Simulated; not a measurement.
# Zn4P2O10, r2SCAN: a self-consistent calculation at fixed positions

Program: an electronic-structure code (development build), plane waves with its own PAW datasets. The cell is disordered. It was generated, and needn't be a real material.

## Input

Lengths are in Å, energies in eV and positions fractional. Keys for the starting density, mixing and convergence are left out.

```yaml
crystal:
  lattice:
    - [5.76925, -0.221227, 0.850695]
    - [-0.528341, 5.913979, -1.208308]
    - [-0.634666, 1.116441, 6.10723]
  atoms:
    - { symbol: Zn, position: [0.887596, 0.176235, 0.982687] }
    - { symbol: Zn, position: [0.138645, 0.631322, 0.471003] }
    - { symbol: Zn, position: [0.716315, 0.326939, 0.484543] }
    - { symbol: Zn, position: [0.850407, 0.693881, 0.114965] }
    - { symbol: P, position: [0.330081, 0.856106, 0.044592] }
    - { symbol: P, position: [0.137838, 0.186689, 0.588878] }
    - { symbol: O, position: [0.834864, 0.956012, 0.421131] }
    - { symbol: O, position: [0.413569, 0.023464, 0.378728] }
    - { symbol: O, position: [0.555928, 0.392119, 0.980548] }
    - { symbol: O, position: [0.480309, 0.120834, 0.779109] }
    - { symbol: O, position: [0.735874, 0.704334, 0.657119] }
    - { symbol: O, position: [0.546712, 0.726738, 0.388235] }
    - { symbol: O, position: [0.129996, 0.5349, 0.875521] }
    - { symbol: O, position: [0.337101, 0.335217, 0.247336] }
    - { symbol: O, position: [0.0438, 0.852976, 0.784624] }
    - { symbol: O, position: [0.419645, 0.483649, 0.701787] }
kpoints:
  mp_grid: { grid: [3, 3, 3], shift: [0.5, 0.0, 0.0] }
magnetization:
  spin_polarized: false
scf:
  occupations: { method: fermi_dirac, width: 0.032 }
  lower_state_search: "off"
hamiltonian:
  pseudopotentials: { kind: paw }
  xc: r2scan
basis:
  ecutwfc: 500
```

## Result

- Free energy: -20465.7674 eV per cell, -1279.1105 eV per atom (its zero depends on the PAW datasets)
- Energy extrapolated to zero smearing: -20465.7458 eV per cell
- Valence electrons: 118
- k-points at the start of the run: 14
- Spin: not polarised

Electrons near each atom are the smooth valence density's integral over a sphere (radii in Å: Zn 1.40, P 1.39, O 0.95). The spheres may overlap, only waves up to 11 Å⁻¹ are summed, and the values aren't ionic charges.

| Atom | Electrons |
|---|---|
| Zn 1 | 10.62 |
| Zn 2 | 10.73 |
| Zn 3 | 10.69 |
| Zn 4 | 10.74 |
| P 5 | 3.67 |
| P 6 | 3.81 |
| O 7 | 5.32 |
| O 8 | 5.30 |
| O 9 | 5.23 |
| O 10 | 5.31 |
| O 11 | 5.20 |
| O 12 | 5.27 |
| O 13 | 5.34 |
| O 14 | 5.26 |
| O 15 | 5.36 |
| O 16 | 5.28 |

Long-wave Fourier components of the smooth valence density, as its integral over the cell times exp(-iG·r), in electrons:

| h k l | d, Å | Re | Im |
|---|---|---|---|
| 0 0 1 | 6.237 | -8.28 | 1.89 |
| 0 1 0 | 5.989 | -9.68 | 2.89 |
| 1 0 0 | 5.764 | 2.48 | 8.98 |
| 1 -1 0 | 4.510 | -0.37 | -8.49 |
| 0 1 -1 | 4.333 | -1.82 | -3.62 |
| 1 0 1 | 4.307 | 12.5 | 4.81 |
| 0 1 1 | 4.306 | 5.89 | -7.01 |
| 1 0 -1 | 4.163 | 4.91 | 0.74 |
| 1 1 0 | 3.870 | 4.73 | 16.6 |
| 1 -1 1 | 3.710 | 8.19 | -0.92 |
| 1 -1 -1 | 3.601 | 6.50 | 0.15 |
| 1 1 1 | 3.316 | -3.48 | 6.87 |
| 1 1 -1 | 3.261 | 3.70 | -10.0 |
| 0 0 2 | 3.118 | 17.4 | 10.6 |

This state isn't known to be the ground state.
